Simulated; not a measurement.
# CBNH6, r2SCAN: a self-consistent calculation at fixed positions

Program: an electronic-structure code (development build), plane waves with its own PAW datasets. The system is an isolated atom, molecule or cluster in a periodic box.

## Input

Lengths are in Å, energies in eV and positions fractional. Keys for the starting density, mixing and convergence are left out.

```yaml
crystal:
  lattice:
    - [11.56035, 0.0, 0.0]
    - [0.0, 12.051049, 0.0]
    - [0.0, 0.0, 11.484392]
  atoms:
    - { symbol: C, position: [0.543370962, 0.429514153, 0.449003449] }
    - { symbol: B, position: [0.476904792, 0.507703199, 0.536869391] }
    - { symbol: "N", position: [0.45102754, 0.622281567, 0.505654437] }
    - { symbol: H, position: [0.632074064, 0.431120182, 0.484687068] }
    - { symbol: H, position: [0.496482055, 0.352944578, 0.459645504] }
    - { symbol: H, position: [0.531852608, 0.462515187, 0.370359393] }
    - { symbol: H, position: [0.441971459, 0.472292058, 0.629640607] }
    - { symbol: H, position: [0.367925936, 0.628290786, 0.471478093] }
    - { symbol: H, position: [0.509260961, 0.647055422, 0.443811127] }
kpoints:
  mp_grid: { grid: [1, 1, 1], shift: [0.0, 0.0, 0.0] }
magnetization:
  spin_polarized: false
scf:
  occupations: { method: fermi_dirac }
  lower_state_search: "off"
hamiltonian:
  pseudopotentials: { kind: paw }
  xc: r2scan
basis:
  ecutwfc: 500
```

## Result

- Free energy: -889.8855 eV per cell, -98.8762 eV per atom (its zero depends on the PAW datasets)
- Energy extrapolated to zero smearing: -889.8855 eV per cell
- Valence electrons: 18
- k-points at the start of the run: 1
- Spin: not polarised

Electrons near each atom are the smooth valence density's integral over a sphere (radii in Å: C 1.06, B 1.15, N 1.02, H 0.66). The spheres may overlap, only waves up to 11 Å⁻¹ are summed, and the values aren't ionic charges.

| Atom | Electrons |
|---|---|
| C 1 | 4.71 |
| B 2 | 3.67 |
| N 3 | 5.44 |
| H 4 | 0.84 |
| H 5 | 0.88 |
| H 6 | 1.00 |
| H 7 | 0.79 |
| H 8 | 0.90 |
| H 9 | 0.96 |

Long-wave Fourier components of the smooth valence density, as its integral over the cell times exp(-iG·r), in electrons:

| h k l | d, Å | Re | Im |
|---|---|---|---|
| 0 1 0 | 12.051 | -14.4 | 1.74 |
| 1 0 0 | 11.560 | -16.3 | -0.96 |
| 0 0 1 | 11.484 | -16.3 | -1.09 |
| 1 1 0 | 8.342 | 15.3 | -1.07 |
| 1 -1 0 | 8.342 | 10.9 | 2.06 |
| 0 1 1 | 8.314 | 12.4 | -1.10 |
| 0 1 -1 | 8.314 | 13.7 | -2.65 |
| 1 0 1 | 8.147 | 15.7 | 1.90 |
| 1 0 -1 | 8.147 | 13.9 | -0.09 |
| 1 1 1 | 6.750 | -14.1 | 0.27 |
| 1 1 -1 | 6.750 | -13.7 | 2.20 |
| 1 -1 1 | 6.750 | -11.1 | -2.60 |
| 1 -1 -1 | 6.750 | -8.26 | -1.68 |
| 0 2 0 | 6.026 | 6.43 | -1.41 |

This state isn't known to be the ground state.
